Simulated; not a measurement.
# As8Au2Rb2, r2SCAN: a self-consistent calculation at fixed positions

Program: an electronic-structure code (development build), plane waves with its own PAW datasets. The cell is a known structure type with other elements put in, then strained and with its atoms displaced. It was generated, and needn't be a real material.

## Input

Lengths are in Å, energies in eV and positions fractional. Keys for the starting density, mixing and convergence are left out.

```yaml
crystal:
  lattice:
    - [6.004469, 0.149841, 5.884777]
    - [-0.015138, 5.725749, 0.161922]
    - [-3.56932, 0.17493, 5.84442]
  atoms:
    - { symbol: As, position: [0.118591, 0.007244, 0.289745] }
    - { symbol: As, position: [0.389649, 0.451379, 0.219353] }
    - { symbol: As, position: [0.879866, 0.039675, 0.722343] }
    - { symbol: As, position: [0.643384, 0.505677, 0.712429] }
    - { symbol: As, position: [0.208165, 0.298446, 0.871211] }
    - { symbol: As, position: [0.322875, 0.771521, 0.608652] }
    - { symbol: As, position: [0.844619, 0.730738, 0.132626] }
    - { symbol: As, position: [0.692107, 0.204926, 0.355743] }
    - { symbol: Au, position: [0.998264, 0.969845, 0.018103] }
    - { symbol: Au, position: [0.509843, 0.500311, 0.490646] }
    - { symbol: Rb, position: [0.991958, 0.490398, 0.507165] }
    - { symbol: Rb, position: [0.481061, 0.027338, 0.008504] }
kpoints:
  mp_grid: { grid: [3, 3, 3], shift: [0.0, 0.0, 0.5] }
magnetization:
  spin_polarized: false
scf:
  occupations: { method: methfessel_paxton, width: 0.1007 }
  lower_state_search: "off"
hamiltonian:
  pseudopotentials: { kind: paw }
  xc: r2scan
basis:
  ecutwfc: 500
```

## Result

- Free energy: -71787.6741 eV per cell, -5982.3062 eV per atom (its zero depends on the PAW datasets)
- Energy extrapolated to zero smearing: -71787.6738 eV per cell
- Valence electrons: 176
- k-points at the start of the run: 14
- Spin: not polarised

Electrons near each atom are the smooth valence density's integral over a sphere (radii in Å: As 1.40, Au 1.40, Rb 1.40). The spheres may overlap, only waves up to 11 Å⁻¹ are summed, and the values aren't ionic charges.

| Atom | Electrons |
|---|---|
| As 1 | 13.92 |
| As 2 | 13.94 |
| As 3 | 13.82 |
| As 4 | 14.37 |
| As 5 | 13.73 |
| As 6 | 14.00 |
| As 7 | 14.93 |
| As 8 | 13.91 |
| Au 9 | 18.69 |
| Au 10 | 18.69 |
| Rb 11 | 7.56 |
| Rb 12 | 7.55 |

Long-wave Fourier components of the smooth valence density, as its integral over the cell times exp(-iG·r), in electrons:

| h k l | d, Å | Re | Im |
|---|---|---|---|
| 1 0 0 | 8.190 | 1.43 | 1.47 |
| 0 0 1 | 6.668 | -6.78 | -5.24 |
| 1 0 1 | 5.852 | 28.1 | -6.39 |
| 0 1 0 | 5.719 | -0.31 | -4.99 |
| 1 1 0 | 4.745 | 48.5 | 6.10 |
| 1 0 -1 | 4.682 | 29.4 | -3.89 |
| 1 -1 0 | 4.635 | 49.4 | -6.15 |
| 0 1 1 | 4.439 | 29.3 | -5.28 |
| 0 1 -1 | 4.249 | 30.0 | 4.99 |
| 1 1 1 | 4.211 | -14.4 | 13.0 |
| 2 0 0 | 4.095 | 10.2 | 7.12 |
| 1 -1 1 | 3.979 | 7.77 | -8.67 |
| 2 0 1 | 3.901 | 1.42 | 0.29 |
| 1 -1 -1 | 3.653 | 41.3 | 1.92 |

This state isn't known to be the ground state.
